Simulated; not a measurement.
# SrFeO2, r2SCAN: a self-consistent calculation at fixed positions

Program: an electronic-structure code (development build), plane waves with its own PAW datasets. The cell is strained, with displaced atoms. It was generated, and needn't be a real material.

## Input

Lengths are in Å, energies in eV and positions fractional. Keys for the starting density, mixing and convergence are left out.

```yaml
crystal:
  lattice:
    - [3.960676, 0.02434, -0.001165]
    - [0.02434, 3.914174, -0.009895]
    - [-0.001015, -0.008615, 3.389237]
  atoms:
    - { symbol: Sr, position: [0.491233, 0.490132, 0.460428] }
    - { symbol: Fe, position: [0.021084, 0.028014, 0.980469] }
    - { symbol: O, position: [0.503135, 0.985241, 0.041568] }
    - { symbol: O, position: [0.96629, 0.487904, 0.989623] }
kpoints:
  mp_grid: { grid: [5, 5, 5], shift: [0.0, 0.0, 0.5] }
magnetization:
  spin_polarized: false
scf:
  occupations: { method: gaussian, width: 0.0556 }
  lower_state_search: "off"
hamiltonian:
  pseudopotentials: { kind: paw }
  xc: r2scan
basis:
  ecutwfc: 500
```

## Result

- Free energy: -9179.6269 eV per cell, -2294.9067 eV per atom (its zero depends on the PAW datasets)
- Energy extrapolated to zero smearing: -9179.6233 eV per cell
- Valence electrons: 38
- k-points at the start of the run: 63
- Spin: not polarised

Electrons near each atom are the smooth valence density's integral over a sphere (radii in Å: Sr 1.40, Fe 1.40, O 0.95). The spheres may overlap, only waves up to 11 Å⁻¹ are summed, and the values aren't ionic charges.

| Atom | Electrons |
|---|---|
| Sr 1 | 8.19 |
| Fe 2 | 16.13 |
| O 3 | 5.70 |
| O 4 | 5.72 |

Long-wave Fourier components of the smooth valence density, as the integral over the cell of the density times exp(-iG·r), in electrons:

| h k l | d, Å | Re | Im |
|---|---|---|---|
| 1 0 0 | 3.960 | 6.52 | -0.87 |
| 0 1 0 | 3.914 | 6.58 | -2.56 |
| 0 0 1 | 3.389 | 16.3 | -0.78 |
| 1 1 0 | 2.801 | 6.26 | -4.42 |
| 1 -1 0 | 2.767 | 6.62 | 0.35 |
| 1 0 -1 | 2.576 | 13.7 | -3.71 |
| 1 0 1 | 2.574 | 13.9 | 3.25 |
| 0 1 -1 | 2.569 | 13.3 | -2.39 |
| 0 1 1 | 2.556 | 13.8 | -0.65 |
| 1 1 -1 | 2.163 | -1.00 | -5.31 |
| 1 1 1 | 2.155 | -0.14 | -3.22 |
| 1 -1 1 | 2.147 | -0.15 | 1.40 |
| 1 -1 -1 | 2.140 | -0.28 | -0.76 |
| 2 0 0 | 1.980 | 16.0 | -0.86 |

This state isn't known to be the ground state. Spin polarisation was switched off, and a magnetic state may lie much lower.
